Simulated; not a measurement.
# Hg2Br2S2Al2Si2Na2, a composed functional: a self-consistent calculation at fixed positions

Program: an electronic-structure code (development build), plane waves with its own PAW datasets. The cell is a stack of two films. It was generated, and needn't be a real material.

## Input

Lengths are in Å, energies in eV and positions fractional. Keys for the starting density, mixing and convergence are left out.

```yaml
crystal:
  lattice:
    - [4.29228, 0.072677, -0.067877]
    - [0.148542, 8.672543, -0.038311]
    - [-0.165785, -0.045782, 10.212048]
  atoms:
    - { symbol: Hg, position: [0.828719, 0.400723, 0.331719] }
    - { symbol: Hg, position: [0.277433, 0.975445, 0.295201] }
    - { symbol: Br, position: [0.811948, 0.227732, 0.145886] }
    - { symbol: Br, position: [0.325377, 0.168002, 0.479674] }
    - { symbol: S, position: [0.776358, 0.565958, 0.519115] }
    - { symbol: S, position: [0.292229, 0.849955, 0.093237] }
    - { symbol: Al, position: [0.639298, 0.100818, 0.787349] }
    - { symbol: Al, position: [0.200668, 0.000553, 0.976892] }
    - { symbol: Si, position: [0.719687, 0.390944, 0.693907] }
    - { symbol: Si, position: [0.208897, 0.945068, 0.72011] }
    - { symbol: Na, position: [0.669618, 0.690006, 0.837686] }
    - { symbol: Na, position: [0.154298, 0.430912, 0.912241] }
kpoints:
  mp_grid: { grid: [4, 2, 2], shift: [0.5, 0.5, 0.0] }
magnetization:
  spin_polarized: false
scf:
  occupations: { method: gaussian, width: 0.1534 }
  lower_state_search: "off"
hamiltonian:
  pseudopotentials: { kind: paw }
  xc: { exchange: { rpbe: 0.68, slater: 0.32 }, correlation: pbesol }
basis:
  ecutwfc: 420
```

## Result

- Free energy: -39989.5979 eV per cell, -3332.4665 eV per atom (its zero depends on the PAW datasets)
- Energy extrapolated to zero smearing: -39989.5616 eV per cell
- Valence electrons: 98
- k-points at the start of the run: 8
- Spin: not polarised

Electrons near each atom are the smooth valence density's integral over a sphere (radii in Å: Hg 1.40, Br 1.40, S 1.32, Al 1.40, Si 1.40, Na 1.40). The spheres may overlap, only waves up to 11 Å⁻¹ are summed, and the values aren't ionic charges.

| Atom | Electrons |
|---|---|
| Hg 1 | 18.64 |
| Hg 2 | 18.63 |
| Br 3 | 6.13 |
| Br 4 | 6.04 |
| S 5 | 5.19 |
| S 6 | 5.66 |
| Al 7 | 1.91 |
| Al 8 | 2.72 |
| Si 9 | 2.93 |
| Si 10 | 3.00 |
| Na 11 | 8.23 |
| Na 12 | 8.21 |

Long-wave Fourier components of the smooth valence density, as its integral over the cell times exp(-iG·r), in electrons:

| h k l | d, Å | Re | Im |
|---|---|---|---|
| 0 0 1 | 10.208 | -5.12 | -21.5 |
| 0 1 0 | 8.669 | -0.27 | -11.3 |
| 0 1 -1 | 6.634 | 14.3 | 19.9 |
| 0 1 1 | 6.581 | -10.4 | -2.88 |
| 0 0 2 | 5.104 | -17.3 | 26.9 |
| 0 1 -2 | 4.414 | -12.3 | 10.8 |
| 0 1 2 | 4.383 | -6.15 | -11.9 |
| 0 2 0 | 4.334 | 17.8 | 18.1 |
| 1 0 0 | 4.289 | 4.27 | -1.32 |
| 0 2 -1 | 4.001 | -25.5 | 14.8 |
| 1 0 -1 | 4.000 | 5.90 | -0.35 |
| 0 2 1 | 3.978 | 8.98 | -11.4 |
| 1 0 1 | 3.910 | -4.86 | -11.1 |
| 1 1 0 | 3.897 | -6.26 | -41.3 |

This state isn't known to be the ground state.
